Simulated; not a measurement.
# Hf8La16, r2SCAN: a self-consistent calculation at fixed positions

Program: an electronic-structure code (development build), plane waves with its own PAW datasets. The cell is disordered. It was generated, and needn't be a real material.

## Input

Lengths are in Å, energies in eV and positions fractional. Keys for the starting density, mixing and convergence are left out.

```yaml
crystal:
  lattice:
    - [9.996401, -0.387379, -0.041508]
    - [-0.464765, 8.591079, 1.787237]
    - [-0.494077, -1.272571, 8.023383]
  atoms:
    - { symbol: Hf, position: [0.951587, 0.278185, 0.134304] }
    - { symbol: Hf, position: [0.410054, 0.740522, 0.966187] }
    - { symbol: Hf, position: [0.270001, 0.632934, 0.635027] }
    - { symbol: Hf, position: [0.88653, 0.576528, 0.208218] }
    - { symbol: Hf, position: [0.786986, 0.357881, 0.820349] }
    - { symbol: Hf, position: [0.69078, 0.656786, 0.433021] }
    - { symbol: Hf, position: [0.633687, 0.093479, 0.968358] }
    - { symbol: Hf, position: [0.425447, 0.521547, 0.387884] }
    - { symbol: La, position: [0.982524, 0.691836, 0.541218] }
    - { symbol: La, position: [0.54004, 0.527903, 0.74824] }
    - { symbol: La, position: [0.081559, 0.914265, 0.23507] }
    - { symbol: La, position: [0.217901, 0.247301, 0.331178] }
    - { symbol: La, position: [0.777286, 0.986427, 0.291525] }
    - { symbol: La, position: [0.129886, 0.820332, 0.866091] }
    - { symbol: La, position: [0.49456, 0.217735, 0.546553] }
    - { symbol: La, position: [0.085528, 0.334799, 0.663463] }
    - { symbol: La, position: [0.800682, 0.317359, 0.450069] }
    - { symbol: La, position: [0.599676, 0.397802, 0.124227] }
    - { symbol: La, position: [0.389607, 0.876776, 0.388254] }
    - { symbol: La, position: [0.338294, 0.069772, 0.042952] }
    - { symbol: La, position: [0.712454, 0.762834, 0.991059] }
    - { symbol: La, position: [0.184135, 0.584143, 0.167911] }
    - { symbol: La, position: [0.912779, 0.057732, 0.854928] }
    - { symbol: La, position: [0.648742, 0.923622, 0.643541] }
kpoints:
  mp_grid: { grid: [2, 2, 3], shift: [0.0, 0.5, 0.5] }
magnetization:
  spin_polarized: false
scf:
  occupations: { method: fermi_dirac }
  lower_state_search: "off"
hamiltonian:
  pseudopotentials: { kind: paw }
  xc: r2scan
basis:
  ecutwfc: 500
```

## Result

- Free energy: -226084.1834 eV per cell, -9420.1743 eV per atom (its zero depends on the PAW datasets)
- Energy extrapolated to zero smearing: -226083.6641 eV per cell
- Valence electrons: 384
- k-points at the start of the run: 6
- Spin: not polarised

Electrons near each atom are the smooth valence density's integral over a sphere (radii in Å: Hf 1.40, La 1.40). The spheres may overlap, only waves up to 11 Å⁻¹ are summed, and the values aren't ionic charges.

| Atom | Electrons |
|---|---|
| Hf 1 | 24.06 |
| Hf 2 | 24.04 |
| Hf 3 | 24.15 |
| Hf 4 | 24.22 |
| Hf 5 | 24.05 |
| Hf 6 | 24.15 |
| Hf 7 | 24.14 |
| Hf 8 | 24.26 |
| La 9 | 8.48 |
| La 10 | 8.57 |
| La 11 | 8.50 |
| La 12 | 8.51 |
| La 13 | 8.48 |
| La 14 | 8.54 |
| La 15 | 8.43 |
| La 16 | 8.34 |
| La 17 | 8.53 |
| La 18 | 8.42 |
| La 19 | 8.41 |
| La 20 | 8.43 |
| La 21 | 8.55 |
| La 22 | 8.49 |
| La 23 | 8.53 |
| La 24 | 8.53 |

Long-wave Fourier components of the smooth valence density, as its integral over the cell times exp(-iG·r), in electrons:

| h k l | d, Å | Re | Im |
|---|---|---|---|
| 1 0 0 | 9.947 | -19.3 | 40.8 |
| 0 1 0 | 8.741 | -56.9 | 22.4 |
| 0 0 1 | 8.116 | 14.4 | -25.3 |
| 1 -1 0 | 6.876 | -42.0 | 33.4 |
| 1 0 -1 | 6.463 | 7.80 | 43.4 |
| 1 1 0 | 6.295 | 36.4 | -29.6 |
| 1 0 1 | 6.128 | 18.3 | 0.20 |
| 0 1 1 | 6.088 | 46.8 | -11.0 |
| 0 1 -1 | 5.816 | 44.7 | -41.5 |
| 1 -1 -1 | 5.448 | -38.0 | 40.0 |
| 1 -1 1 | 5.066 | -71.7 | -28.2 |
| 1 1 -1 | 4.978 | 24.7 | -56.3 |
| 2 0 0 | 4.974 | -17.8 | 30.8 |
| 1 1 1 | 4.971 | -7.59 | 16.6 |

This state isn't known to be the ground state.
